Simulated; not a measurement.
# Rh4Si3, r2SCAN: a self-consistent calculation at fixed positions

Program: an electronic-structure code (development build), plane waves with its own PAW datasets. The cell is a crystal's, with a point defect. It was generated, and needn't be a real material.

## Input

Lengths are in Å, energies in eV and positions fractional. Keys for the starting density, mixing and convergence are left out.

```yaml
crystal:
  lattice:
    - [4.706087, -0.059405, -0.021181]
    - [-0.059146, 4.656129, -0.000962]
    - [2.201393, -0.029127, 4.994655]
  atoms:
    - { symbol: Rh, position: [0.26267, 0.864651, 0.085865] }
    - { symbol: Rh, position: [0.284736, 0.37339, 0.396776] }
    - { symbol: Rh, position: [0.781001, 0.156407, 0.910175] }
    - { symbol: Rh, position: [0.72182, 0.65165, 0.581832] }
    - { symbol: Si, position: [0.205233, 0.872104, 0.588734] }
    - { symbol: Si, position: [0.815303, 0.165695, 0.371309] }
    - { symbol: Si, position: [0.705494, 0.638724, 0.096535] }
kpoints:
  mp_grid: { grid: [4, 4, 4], shift: [0.5, 0.0, 0.5] }
magnetization:
  spin_polarized: false
scf:
  occupations: { method: fermi_dirac }
  lower_state_search: "off"
hamiltonian:
  pseudopotentials: { kind: paw }
  xc: r2scan
basis:
  ecutwfc: 500
```

## Result

- Free energy: -27581.1163 eV per cell, -3940.1595 eV per atom (its zero depends on the PAW datasets)
- Energy extrapolated to zero smearing: -27581.0389 eV per cell
- Valence electrons: 80
- k-points at the start of the run: 32
- Spin: not polarised

Electrons near each atom are the smooth valence density's integral over a sphere (radii in Å: Rh 1.40, Si 1.40). The spheres may overlap, only waves up to 11 Å⁻¹ are summed, and the values aren't ionic charges.

| Atom | Electrons |
|---|---|
| Rh 1 | 16.32 |
| Rh 2 | 16.49 |
| Rh 3 | 16.35 |
| Rh 4 | 16.36 |
| Si 5 | 3.49 |
| Si 6 | 3.48 |
| Si 7 | 3.64 |

Long-wave Fourier components of the smooth valence density, as its integral over the cell times exp(-iG·r), in electrons:

| h k l | d, Å | Re | Im |
|---|---|---|---|
| 0 0 1 | 5.005 | -1.26 | -3.20 |
| 0 1 0 | 4.655 | 0.33 | 1.67 |
| 1 0 0 | 4.314 | -2.91 | 1.74 |
| 1 0 1 | 4.200 | -20.5 | 3.10 |
| 0 1 -1 | 3.409 | 23.5 | -3.18 |
| 0 1 1 | 3.408 | 21.9 | 0.11 |
| 1 -1 0 | 3.201 | 2.61 | 1.86 |
| 1 -1 1 | 3.154 | -29.6 | -0.50 |
| 1 1 0 | 3.128 | 5.62 | -3.64 |
| 1 1 1 | 3.083 | 27.4 | -2.76 |
| 1 0 -1 | 2.767 | 23.3 | -2.23 |
| 1 0 2 | 2.677 | -1.42 | 4.02 |
| 0 0 2 | 2.502 | 15.5 | 0.70 |
| 1 -1 -1 | 2.394 | -21.8 | 0.75 |

This state isn't known to be the ground state.
